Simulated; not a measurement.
# BaTiB2O5N, r2SCAN +U: a self-consistent calculation at fixed positions

Program: an electronic-structure code (development build), plane waves with its own PAW datasets. The cell is a crystal's, with a point defect. It was generated, and needn't be a real material.

## Input

Lengths are in Å, energies in eV and positions fractional. Keys for the starting density, mixing and convergence are left out.

```yaml
crystal:
  lattice:
    - [2.610703, 4.642521, -0.082787]
    - [-2.487744, 4.571531, -0.030551]
    - [-2.585555, 1.428994, 5.550803]
  atoms:
    - { symbol: Ba, position: [0.997248, 0.004341, 0.99739] }
    - { symbol: Ti, position: [0.502248, 0.002014, 0.498672] }
    - { symbol: B, position: [0.765958, 0.469541, 0.292515] }
    - { symbol: B, position: [0.226967, 0.535934, 0.69938] }
    - { symbol: O, position: [0.069251, 0.298714, 0.284091] }
    - { symbol: O, position: [0.63796, 0.77717, 0.291083] }
    - { symbol: O, position: [0.581254, 0.343792, 0.283487] }
    - { symbol: O, position: [0.929064, 0.703215, 0.714502] }
    - { symbol: "N", position: [0.367769, 0.206575, 0.713364] }
    - { symbol: O, position: [0.419672, 0.650193, 0.711194] }
kpoints:
  mp_grid: { grid: [4, 5, 3], shift: [0.5, 0.5, 0.0] }
magnetization:
  spin_polarized: false
scf:
  occupations: { method: fermi_dirac }
  lower_state_search: "off"
hamiltonian:
  pseudopotentials: { kind: paw }
  xc: r2scan
  hubbard:
    projectors: all-electron-ortho-atomic
    sites: [{ species: Ti, l: d, u_eff: 6.61 }]
basis:
  ecutwfc: 500
```

## Result

- Free energy: -12016.1984 eV per cell, -1201.6198 eV per atom (its zero depends on the PAW datasets)
- Energy extrapolated to zero smearing: -12016.1542 eV per cell
- Valence electrons: 63
- k-points at the start of the run: 30
- Spin: not polarised

Electrons near each atom are the smooth valence density's integral over a sphere (radii in Å: Ba 1.40, Ti 1.40, B 1.15, O 0.95, N 1.02). The spheres may overlap, only waves up to 11 Å⁻¹ are summed, and the values aren't ionic charges.

| Atom | Electrons |
|---|---|
| Ba 1 | 7.29 |
| Ti 2 | 11.35 |
| B 3 | 5.03 |
| B 4 | 4.84 |
| O 5 | 5.90 |
| O 6 | 5.93 |
| O 7 | 5.84 |
| O 8 | 5.90 |
| N 9 | 5.00 |
| O 10 | 5.81 |

Eigenvalues of the Hubbard occupation matrices (for one spin):

- Ti 2 3d: 0.10 0.12 0.15 0.25 0.32

Long-wave Fourier components of the smooth valence density, as its integral over the cell times exp(-iG·r), in electrons:

| h k l | d, Å | Re | Im |
|---|---|---|---|
| 0 0 1 | 5.541 | -11.5 | -1.08 |
| 1 1 0 | 4.466 | -8.94 | -0.42 |
| 1 0 0 | 4.321 | -8.81 | 1.17 |
| 0 1 1 | 4.268 | -10.6 | -0.41 |
| 1 0 -1 | 4.015 | 4.38 | -0.92 |
| 1 1 1 | 3.986 | 4.27 | 0.79 |
| 0 1 0 | 3.886 | 3.17 | 0.84 |
| 1 1 -1 | 3.124 | 21.0 | -0.97 |
| 0 1 2 | 3.033 | 21.5 | -0.41 |
| 1 0 1 | 3.012 | 20.3 | 0.45 |
| 0 0 2 | 2.771 | -14.3 | 0.53 |
| 1 0 -2 | 2.715 | 4.21 | -0.47 |
| 1 1 2 | 2.664 | 4.02 | -0.10 |
| 2 1 0 | 2.661 | 1.51 | -0.57 |

This state isn't known to be the ground state.
